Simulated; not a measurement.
# AgSbLi2, PBE: a self-consistent calculation at fixed positions

Program: an electronic-structure code (development build), plane waves with its own PAW datasets. The cell is strained, with displaced atoms. It was generated, and needn't be a real material.

## Input

Lengths are in Å, energies in eV and positions fractional. Keys for the starting density, mixing and convergence are left out.

```yaml
crystal:
  lattice:
    - [-0.009848, 3.248127, 3.194361]
    - [3.302032, -0.077513, 3.262025]
    - [3.304331, 3.318091, -0.079812]
  atoms:
    - { symbol: Ag, position: [0.860539, 0.694274, 0.726068] }
    - { symbol: Sb, position: [0.955344, 0.065392, 0.995427] }
    - { symbol: Li, position: [0.249193, 0.226819, 0.255695] }
    - { symbol: Li, position: [0.504675, 0.532716, 0.448355] }
kpoints:
  mp_grid: { grid: [5, 5, 5], shift: [0.0, 0.0, 0.0] }
magnetization:
  spin_polarized: false
scf:
  occupations: { method: fermi_dirac }
  lower_state_search: "off"
hamiltonian:
  pseudopotentials: { kind: paw }
  xc: pbe
basis:
  ecutwfc: 420
```

## Result

- Free energy: -14485.6063 eV per cell, -3621.4016 eV per atom (its zero depends on the PAW datasets)
- Energy extrapolated to zero smearing: -14485.6028 eV per cell
- Valence electrons: 40
- k-points at the start of the run: 63
- Spin: not polarised

Electrons near each atom are the smooth valence density's integral over a sphere (radii in Å: Ag 1.40, Sb 1.40, Li 1.40). The spheres may overlap, only waves up to 11 Å⁻¹ are summed, and the values aren't ionic charges.

| Atom | Electrons |
|---|---|
| Ag 1 | 18.21 |
| Sb 2 | 13.30 |
| Li 3 | 2.78 |
| Li 4 | 2.69 |

Long-wave Fourier components of the smooth valence density, as the integral over the cell of the density times exp(-iG·r), in electrons:

| h k l | d, Å | Re | Im |
|---|---|---|---|
| 0 0 1 | 3.868 | 6.47 | 12.0 |
| 0 1 0 | 3.864 | 3.05 | 7.84 |
| 1 0 0 | 3.759 | 17.3 | 12.0 |
| 1 1 1 | 3.744 | 5.36 | -13.4 |
| 1 0 1 | 3.319 | -2.46 | 10.6 |
| 0 1 1 | 3.308 | -2.91 | -10.1 |
| 1 1 0 | 3.266 | -3.18 | 2.55 |
| 0 1 -1 | 2.382 | 19.5 | -1.46 |
| 1 -1 0 | 2.346 | 13.6 | -4.30 |
| 1 1 2 | 2.340 | 20.1 | -0.17 |
| 1 0 -1 | 2.328 | 16.4 | -6.29 |
| 1 2 1 | 2.320 | 19.0 | -1.55 |
| 2 1 1 | 2.277 | 15.9 | -6.12 |
| 1 -1 1 | 2.024 | 9.47 | 6.95 |

This state isn't known to be the ground state.
